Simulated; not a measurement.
# Br4Cu4S4Hg4, a composed functional: a self-consistent calculation at fixed positions

Program: an electronic-structure code (development build), plane waves with its own PAW datasets. The cell is a known structure type with other elements put in, at an estimated volume. It was generated, and needn't be a real material. It carries a charge of +2 e.

## Input

Lengths are in Å, energies in eV and positions fractional. Keys for the starting density, mixing and convergence are left out.

```yaml
crystal:
  lattice:
    - [9.923389, 0.0, 0.0]
    - [0.0, 4.194653, 0.0]
    - [0.0, 0.0, 9.004107]
  atoms:
    - { symbol: Br, position: [0.25, 0.0, 0.4623] }
    - { symbol: Br, position: [0.75, 0.0, 0.5377] }
    - { symbol: Cu, position: [0.0925, 0.0, 0.2163] }
    - { symbol: Cu, position: [0.4075, 0.0, 0.2163] }
    - { symbol: Cu, position: [0.5925, 0.0, 0.7837] }
    - { symbol: Cu, position: [0.9075, 0.0, 0.7837] }
    - { symbol: Br, position: [0.25, 0.0, 0.0188] }
    - { symbol: Br, position: [0.75, 0.0, 0.9812] }
    - { symbol: S, position: [0.0078, 0.5, 0.7659] }
    - { symbol: S, position: [0.4922, 0.5, 0.7659] }
    - { symbol: S, position: [0.5078, 0.5, 0.2341] }
    - { symbol: S, position: [0.9922, 0.5, 0.2341] }
    - { symbol: Hg, position: [0.25, 0.5, 0.78217] }
    - { symbol: Hg, position: [0.75, 0.5, 0.21783] }
    - { symbol: Hg, position: [0.0, 0.5, 0.5] }
    - { symbol: Hg, position: [0.5, 0.5, 0.5] }
kpoints:
  mp_grid: { grid: [2, 4, 2], shift: [0.5, 0.5, 0.5] }
magnetization:
  spin_polarized: false
scf:
  occupations: { method: fermi_dirac, width: 0.0147 }
  lower_state_search: "off"
hamiltonian:
  pseudopotentials: { kind: paw }
  xc: { exchange: { pbe: 0.18, rpbe: 0.82 }, correlation: pbe }
total_charge: 2
basis:
  ecutwfc: 420
```

## Result

- Free energy: -96611.5470 eV per cell, -6038.2217 eV per atom (its zero depends on the PAW datasets)
- Energy extrapolated to zero smearing: -96611.5424 eV per cell
- Valence electrons: 206
- k-points at the start of the run: 2
- Spin: not polarised

Electrons near each atom are the smooth valence density's integral over a sphere (radii in Å: Br 1.40, Cu 1.40, S 1.32, Hg 1.40). The spheres may overlap, only waves up to 11 Å⁻¹ are summed, and the values aren't ionic charges.

| Atom | Electrons |
|---|---|
| Br 1 | 6.00 |
| Br 2 | 6.00 |
| Cu 3 | 18.43 |
| Cu 4 | 18.43 |
| Cu 5 | 18.43 |
| Cu 6 | 18.43 |
| Br 7 | 6.09 |
| Br 8 | 6.09 |
| S 9 | 5.38 |
| S 10 | 5.38 |
| S 11 | 5.38 |
| S 12 | 5.38 |
| Hg 13 | 18.53 |
| Hg 14 | 18.53 |
| Hg 15 | 18.52 |
| Hg 16 | 18.52 |

Long-wave Fourier components of the smooth valence density, as the integral over the cell of the density times exp(-iG·r), in electrons:

| h k l | d, Å | Re | Im |
|---|---|---|---|
| 0 0 1 | 9.004 | -12.2 | 0.00 |
| 1 0 1 | 6.668 | -6.32 | 0.00 |
| 1 0 -1 | 6.668 | 6.32 | 0.00 |
| 2 0 0 | 4.962 | 24.2 | 0.00 |
| 0 0 2 | 4.502 | -56.5 | 0.00 |
| 2 0 1 | 4.346 | -30.5 | 0.00 |
| 2 0 -1 | 4.346 | -30.5 | 0.00 |
| 0 1 0 | 4.195 | 5.74 | 0.00 |
| 1 0 2 | 4.100 | -0.59 | 0.00 |
| 1 0 -2 | 4.100 | 0.59 | 0.00 |
| 0 1 1 | 3.802 | 35.5 | 0.00 |
| 0 1 -1 | 3.802 | 35.5 | 0.00 |
| 1 1 1 | 3.551 | -64.1 | 0.00 |
| 1 1 -1 | 3.551 | 64.1 | 0.00 |

This state isn't known to be the ground state.
